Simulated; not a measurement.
# Sb2FeEr6, PBE: a self-consistent calculation at fixed positions

Program: an electronic-structure code (development build), plane waves with its own PAW datasets. The cell is a known structure type with other elements put in, at an estimated volume. It was generated, and needn't be a real material.

## Input

Lengths are in Å, energies in eV and positions fractional. Keys for the starting density, mixing and convergence are left out.

```yaml
crystal:
  lattice:
    - [4.00913353, 6.94401808, 0.0]
    - [-4.00913353, 6.94401808, 0.0]
    - [0.0, 0.0, 4.08992705]
  atoms:
    - { symbol: Sb, position: [0.3333, 0.3334, 0.0] }
    - { symbol: Sb, position: [0.6667, 0.6666, 0.0] }
    - { symbol: Fe, position: [0.0, 0.0, 0.5], spin: 4.0 }
    - { symbol: Er, position: [0.599, 0.401, 0.5], spin: 3.0 }
    - { symbol: Er, position: [0.401, 0.0, 0.5], spin: 3.0 }
    - { symbol: Er, position: [0.0, 0.599, 0.5], spin: 3.0 }
    - { symbol: Er, position: [0.24, 0.76, 0.0], spin: 3.0 }
    - { symbol: Er, position: [0.76, 0.0, 0.0], spin: 3.0 }
    - { symbol: Er, position: [0.0, 0.24, 0.0], spin: 3.0 }
kpoints:
  mp_grid: { grid: [3, 3, 5], shift: [0.0, 0.0, 0.0] }
magnetization:
  spin_polarized: true
scf:
  occupations: { method: fermi_dirac }
hamiltonian:
  pseudopotentials: { kind: paw }
  xc: pbe
basis:
  ecutwfc: 420
```

## Result

- Free energy: -89977.5698 eV per cell, -9997.5078 eV per atom (its zero depends on the PAW datasets)
- Energy extrapolated to zero smearing: -89977.1565 eV per cell
- Valence electrons: 178
- k-points at the start of the run: 23 (the crystal's symmetry wasn't imposed)
- Spin: collinear
- Total spin moment of the cell: about 15.4 μB

Electrons near each atom are the smooth valence density's integral over a sphere (radii in Å: Sb 1.40, Fe 1.40, Er 1.40). The spheres may overlap, only waves up to 11 Å⁻¹ are summed, and the values aren't ionic charges. The spin moments are the program's own, from other spheres that don't overlap.

| Atom | Electrons | Spin moment, μB |
|---|---|---|
| Sb 1 | 13.34 | -0.01 |
| Sb 2 | 13.34 | -0.01 |
| Fe 3 | 15.62 | 1.32 |
| Er 4 | 19.94 | 2.44 |
| Er 5 | 19.94 | 2.44 |
| Er 6 | 19.94 | 2.44 |
| Er 7 | 20.03 | 2.49 |
| Er 8 | 20.03 | 2.49 |
| Er 9 | 20.03 | 2.49 |

Long-wave Fourier components of the smooth valence density, as its integral over the cell times exp(-iG·r), in electrons:

| h k l | d, Å | Re | Im |
|---|---|---|---|
| 1 0 0 | 6.944 | 11.7 | 0.00 |
| 0 1 0 | 6.944 | 11.6 | 0.00 |
| 1 1 0 | 6.944 | 11.7 | 0.00 |
| 0 0 1 | 4.090 | 8.80 | 0.00 |
| 1 -1 0 | 4.009 | -1.62 | -4.10 |
| 1 2 0 | 4.009 | -1.63 | -4.10 |
| 2 1 0 | 4.009 | -1.63 | 4.10 |
| 1 0 1 | 3.524 | 5.24 | 0.00 |
| 1 0 -1 | 3.524 | 5.25 | 0.00 |
| 0 1 1 | 3.524 | 5.23 | 0.00 |
| 0 1 -1 | 3.524 | 5.24 | 0.00 |
| 1 1 1 | 3.524 | 5.25 | 0.00 |
| 1 1 -1 | 3.524 | 5.25 | 0.00 |
| 2 0 0 | 3.472 | 12.7 | 0.00 |

This state isn't known to be the ground state. An open f shell has many self-consistent states, and a run often ends in a higher one.
